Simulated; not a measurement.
# HgSiNi4, r2SCAN: a self-consistent calculation at fixed positions

Program: an electronic-structure code (development build), plane waves with its own PAW datasets. The cell is a known structure type with other elements put in, then strained and with its atoms displaced. It was generated, and needn't be a real material.

## Input

Lengths are in Å, energies in eV and positions fractional. Keys for the starting density, mixing and convergence are left out.

```yaml
crystal:
  lattice:
    - [0.071919, 3.305306, 3.378692]
    - [3.458449, 0.061051, 3.38956]
    - [3.483091, 3.340816, 0.036409]
  atoms:
    - { symbol: Hg, position: [0.965517, 0.987587, 0.037086] }
    - { symbol: Si, position: [0.239393, 0.242716, 0.278415] }
    - { symbol: Ni, position: [0.674722, 0.596319, 0.597234] }
    - { symbol: Ni, position: [0.160131, 0.634767, 0.600487] }
    - { symbol: Ni, position: [0.632577, 0.605396, 0.140019] }
    - { symbol: Ni, position: [0.652645, 0.108706, 0.648609] }
kpoints:
  mp_grid: { grid: [5, 5, 5], shift: [0.0, 0.0, 0.5] }
magnetization:
  spin_polarized: false
scf:
  occupations: { method: fermi_dirac }
  lower_state_search: "off"
hamiltonian:
  pseudopotentials: { kind: paw }
  xc: r2scan
basis:
  ecutwfc: 500
```

## Result

- Free energy: -37846.1498 eV per cell, -6307.6916 eV per atom (its zero depends on the PAW datasets)
- Energy extrapolated to zero smearing: -37846.0482 eV per cell
- Valence electrons: 96
- k-points at the start of the run: 63
- Spin: not polarised

Electrons near each atom are the smooth valence density's integral over a sphere (radii in Å: Hg 1.40, Si 1.40, Ni 1.38). The spheres may overlap, only waves up to 11 Å⁻¹ are summed, and the values aren't ionic charges.

| Atom | Electrons |
|---|---|
| Hg 1 | 18.85 |
| Si 2 | 3.13 |
| Ni 3 | 18.05 |
| Ni 4 | 18.02 |
| Ni 5 | 18.01 |
| Ni 6 | 18.01 |

Long-wave Fourier components of the smooth valence density, as its integral over the cell times exp(-iG·r), in electrons:

| h k l | d, Å | Re | Im |
|---|---|---|---|
| 1 1 1 | 3.948 | -10.4 | -14.0 |
| 0 0 1 | 3.892 | -9.82 | 12.9 |
| 0 1 0 | 3.853 | -7.74 | 19.0 |
| 1 0 0 | 3.838 | -3.01 | 25.6 |
| 0 1 1 | 3.433 | 18.9 | -1.00 |
| 1 1 0 | 3.366 | 15.9 | 3.36 |
| 1 0 1 | 3.292 | 8.64 | 0.61 |
| 1 2 1 | 2.420 | 10.5 | -0.88 |
| 1 1 2 | 2.411 | 9.81 | -7.06 |
| 1 0 -1 | 2.387 | 8.71 | 2.30 |
| 2 1 1 | 2.362 | 9.95 | 4.58 |
| 0 1 -1 | 2.345 | 9.91 | -4.94 |
| 1 -1 0 | 2.343 | 8.91 | -1.16 |
| 1 2 2 | 2.085 | 24.0 | -14.0 |

This state isn't known to be the ground state.
